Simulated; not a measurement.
# Ba3Cd2Sb4, PBEsol: a self-consistent calculation at fixed positions

Program: an electronic-structure code (development build), plane waves with its own PAW datasets. The cell is strained, with displaced atoms. It was generated, and needn't be a real material.

## Input

Lengths are in Å, energies in eV and positions fractional. Keys for the starting density, mixing and convergence are left out.

```yaml
crystal:
  lattice:
    - [0.098014, 4.959252, 0.180353]
    - [8.835648, -2.300059, -0.246236]
    - [3.018721, -0.205074, -7.199459]
  atoms:
    - { symbol: Ba, position: [0.157176, 0.280467, 0.423363] }
    - { symbol: Ba, position: [0.898758, 0.716712, 0.594245] }
    - { symbol: Ba, position: [0.993422, 0.000506, 0.002807] }
    - { symbol: Cd, position: [0.355469, 0.666646, 0.964619] }
    - { symbol: Cd, position: [0.700818, 0.328195, 0.031347] }
    - { symbol: Sb, position: [0.211983, 0.427635, 0.78059] }
    - { symbol: Sb, position: [0.803889, 0.613342, 0.186432] }
    - { symbol: Sb, position: [0.525025, 0.977731, 0.665522] }
    - { symbol: Sb, position: [0.505023, 0.008019, 0.314032] }
kpoints:
  mp_grid: { grid: [4, 3, 3], shift: [0.5, 0.0, 0.0] }
magnetization:
  spin_polarized: false
scf:
  occupations: { method: fermi_dirac }
  lower_state_search: "off"
hamiltonian:
  pseudopotentials: { kind: paw }
  xc: pbesol
basis:
  ecutwfc: 420
```

## Result

- Free energy: -59594.5801 eV per cell, -6621.6200 eV per atom (its zero depends on the PAW datasets)
- Energy extrapolated to zero smearing: -59594.5646 eV per cell
- Valence electrons: 130
- k-points at the start of the run: 18
- Spin: not polarised

Electrons near each atom are the smooth valence density's integral over a sphere (radii in Å: Ba 1.40, Cd 1.40, Sb 1.40). The spheres may overlap, only waves up to 11 Å⁻¹ are summed, and the values aren't ionic charges.

| Atom | Electrons |
|---|---|
| Ba 1 | 7.34 |
| Ba 2 | 7.38 |
| Ba 3 | 7.39 |
| Cd 4 | 18.75 |
| Cd 5 | 18.68 |
| Sb 6 | 13.15 |
| Sb 7 | 13.15 |
| Sb 8 | 13.25 |
| Sb 9 | 13.23 |

Long-wave Fourier components of the smooth valence density, as its integral over the cell times exp(-iG·r), in electrons:

| h k l | d, Å | Re | Im |
|---|---|---|---|
| 0 1 0 | 8.120 | -8.66 | 3.88 |
| 0 0 1 | 7.131 | 26.1 | 1.12 |
| 0 1 1 | 6.926 | -28.0 | -2.39 |
| 1 0 0 | 4.821 | -17.7 | 3.47 |
| 1 -1 0 | 4.647 | -21.1 | 6.21 |
| 0 1 -1 | 4.526 | -21.9 | 4.84 |
| 0 2 1 | 4.370 | -25.3 | -0.50 |
| 1 -1 -1 | 4.273 | 19.8 | 0.82 |
| 1 0 1 | 4.085 | 17.7 | 4.79 |
| 0 2 0 | 4.060 | 8.66 | -1.02 |
| 1 0 -1 | 3.908 | -23.8 | 5.31 |
| 0 1 2 | 3.897 | -1.83 | -2.28 |
| 1 1 0 | 3.777 | -9.87 | 0.61 |
| 1 1 1 | 3.702 | 30.5 | -3.78 |

This state isn't known to be the ground state.
